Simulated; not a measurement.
# Hg6Nd2, PBE: a self-consistent calculation at fixed positions

Program: an electronic-structure code (development build), plane waves with its own PAW datasets. The cell is a known structure type with other elements put in, at an estimated volume. It was generated, and needn't be a real material.

## Input

Lengths are in Å, energies in eV and positions fractional. Keys for the starting density, mixing and convergence are left out.

```yaml
crystal:
  lattice:
    - [6.570626, 0.0, 0.0]
    - [-3.2853125, 5.69033279, 0.0]
    - [0.0, 0.0, 4.91275202]
  atoms:
    - { symbol: Hg, position: [0.833, 0.666, 0.25] }
    - { symbol: Hg, position: [0.167, 0.833, 0.75] }
    - { symbol: Hg, position: [0.334, 0.167, 0.25] }
    - { symbol: Hg, position: [0.167, 0.334, 0.75] }
    - { symbol: Hg, position: [0.833, 0.167, 0.25] }
    - { symbol: Hg, position: [0.666, 0.833, 0.75] }
    - { symbol: Nd, position: [0.3333, 0.6667, 0.25], spin: 3.0 }
    - { symbol: Nd, position: [0.6666, 0.3333, 0.75], spin: -3.0 }
kpoints:
  mp_grid: { grid: [3, 3, 4], shift: [0.0, 0.0, 0.0] }
magnetization:
  spin_polarized: true
scf:
  occupations: { method: fermi_dirac }
hamiltonian:
  pseudopotentials: { kind: paw }
  xc: pbe
basis:
  ecutwfc: 420
```

## Result

- Free energy: -97545.4910 eV per cell, -12193.1864 eV per atom (its zero depends on the PAW datasets)
- Energy extrapolated to zero smearing: -97545.2999 eV per cell
- Valence electrons: 148
- k-points at the start of the run: 19 (the crystal's symmetry wasn't imposed)
- Spin: collinear
- Total spin moment of the cell: about 0.0 μB

Electrons near each atom are the smooth valence density's integral over a sphere (radii in Å: Hg 1.40, Nd 1.40). The spheres may overlap, only waves up to 11 Å⁻¹ are summed, and the values aren't ionic charges. The spin moments are the program's own, from other spheres that don't overlap.

| Atom | Electrons | Spin moment, μB |
|---|---|---|
| Hg 1 | 18.66 | 0.01 |
| Hg 2 | 18.66 | -0.01 |
| Hg 3 | 18.66 | 0.01 |
| Hg 4 | 18.66 | -0.01 |
| Hg 5 | 18.66 | 0.01 |
| Hg 6 | 18.66 | -0.01 |
| Nd 7 | 11.62 | 3.41 |
| Nd 8 | 11.62 | -3.41 |

Long-wave Fourier components of the smooth valence density, as its integral over the cell times exp(-iG·r), in electrons:

| h k l | d, Å | Re | Im |
|---|---|---|---|
| 0 1 0 | 5.690 | 6.07 | 0.00 |
| 1 0 0 | 5.690 | 6.07 | 0.00 |
| 1 -1 0 | 5.690 | 6.07 | 0.00 |
| 0 1 1 | 3.719 | -11.0 | 0.00 |
| 0 1 -1 | 3.719 | 11.0 | 0.00 |
| 1 0 1 | 3.719 | 11.0 | 0.00 |
| 1 0 -1 | 3.719 | -11.0 | 0.01 |
| 1 -1 1 | 3.719 | -11.0 | 0.00 |
| 1 -1 -1 | 3.719 | 11.0 | -0.01 |
| 1 1 0 | 3.285 | -12.2 | 0.00 |
| 1 -2 0 | 3.285 | -12.2 | 0.00 |
| 2 -1 0 | 3.285 | -12.2 | 0.01 |
| 0 2 0 | 2.845 | -41.9 | 0.00 |
| 2 0 0 | 2.845 | -41.9 | 0.00 |

This state isn't known to be the ground state. An open f shell has many self-consistent states, and a run often ends in a higher one.
